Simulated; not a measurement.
# Sc2S6P2, a composed functional: a self-consistent calculation at fixed positions

Program: an electronic-structure code (development build), plane waves with its own PAW datasets. The cell is a known structure type with other elements put in, then strained and with its atoms displaced. It was generated, and needn't be a real material.

## Input

Lengths are in Å, energies in eV and positions fractional. Keys for the starting density, mixing and convergence are left out.

```yaml
crystal:
  lattice:
    - [6.112084, 0.001035, 0.012279]
    - [3.055145, -5.316839, -0.001168]
    - [2.030264, -0.008783, -6.62502]
  atoms:
    - { symbol: Sc, position: [0.344985, 0.333633, 0.001998] }
    - { symbol: Sc, position: [0.664964, 0.663658, 0.995153] }
    - { symbol: S, position: [0.765759, 0.003225, 0.74861] }
    - { symbol: S, position: [0.247181, 0.987019, 0.271631] }
    - { symbol: P, position: [0.068229, 0.008755, 0.836002] }
    - { symbol: P, position: [0.940287, 0.988833, 0.179825] }
    - { symbol: S, position: [0.435685, 0.651204, 0.737351] }
    - { symbol: S, position: [0.93942, 0.66246, 0.248315] }
    - { symbol: S, position: [0.591392, 0.341477, 0.241436] }
    - { symbol: S, position: [0.073548, 0.329633, 0.74397] }
kpoints:
  mp_grid: { grid: [4, 4, 3], shift: [0.0, 0.5, 0.5] }
magnetization:
  spin_polarized: false
scf:
  occupations: { method: fermi_dirac, width: 0.0159 }
  lower_state_search: "off"
hamiltonian:
  pseudopotentials: { kind: paw }
  xc: { exchange: r2scan, correlation: pbesol }
basis:
  ecutwfc: 500
```

## Result

- Free energy: -11273.1280 eV per cell, -1127.3128 eV per atom (its zero depends on the PAW datasets)
- Energy extrapolated to zero smearing: -11273.1253 eV per cell
- Valence electrons: 68
- k-points at the start of the run: 24
- Spin: not polarised

Electrons near each atom are the smooth valence density's integral over a sphere (radii in Å: Sc 1.40, S 1.32, P 1.39). The spheres may overlap, only waves up to 11 Å⁻¹ are summed, and the values aren't ionic charges.

| Atom | Electrons |
|---|---|
| Sc 1 | 9.51 |
| Sc 2 | 9.52 |
| S 3 | 5.45 |
| S 4 | 5.40 |
| P 5 | 5.18 |
| P 6 | 5.24 |
| S 7 | 5.36 |
| S 8 | 5.57 |
| S 9 | 5.48 |
| S 10 | 5.55 |

Long-wave Fourier components of the smooth valence density, as its integral over the cell times exp(-iG·r), in electrons:

| h k l | d, Å | Re | Im |
|---|---|---|---|
| 0 0 1 | 6.629 | 21.5 | 0.02 |
| 0 1 0 | 5.317 | -2.72 | 0.03 |
| 1 0 0 | 5.126 | -2.37 | 0.45 |
| 1 1 0 | 5.122 | -0.19 | -0.32 |
| 1 1 1 | 4.673 | -1.75 | 0.44 |
| 1 0 1 | 4.669 | -5.48 | 0.61 |
| 0 1 1 | 4.153 | -5.13 | -0.50 |
| 0 1 -1 | 4.142 | -6.56 | -0.25 |
| 1 0 -1 | 3.633 | -6.20 | 1.16 |
| 1 1 -1 | 3.628 | -7.05 | 1.17 |
| 0 0 2 | 3.314 | -6.55 | 0.13 |
| 1 1 2 | 3.179 | -6.20 | -0.16 |
| 1 0 2 | 3.175 | -8.04 | 0.32 |
| 1 -1 0 | 3.033 | 16.0 | -0.65 |

This state isn't known to be the ground state.
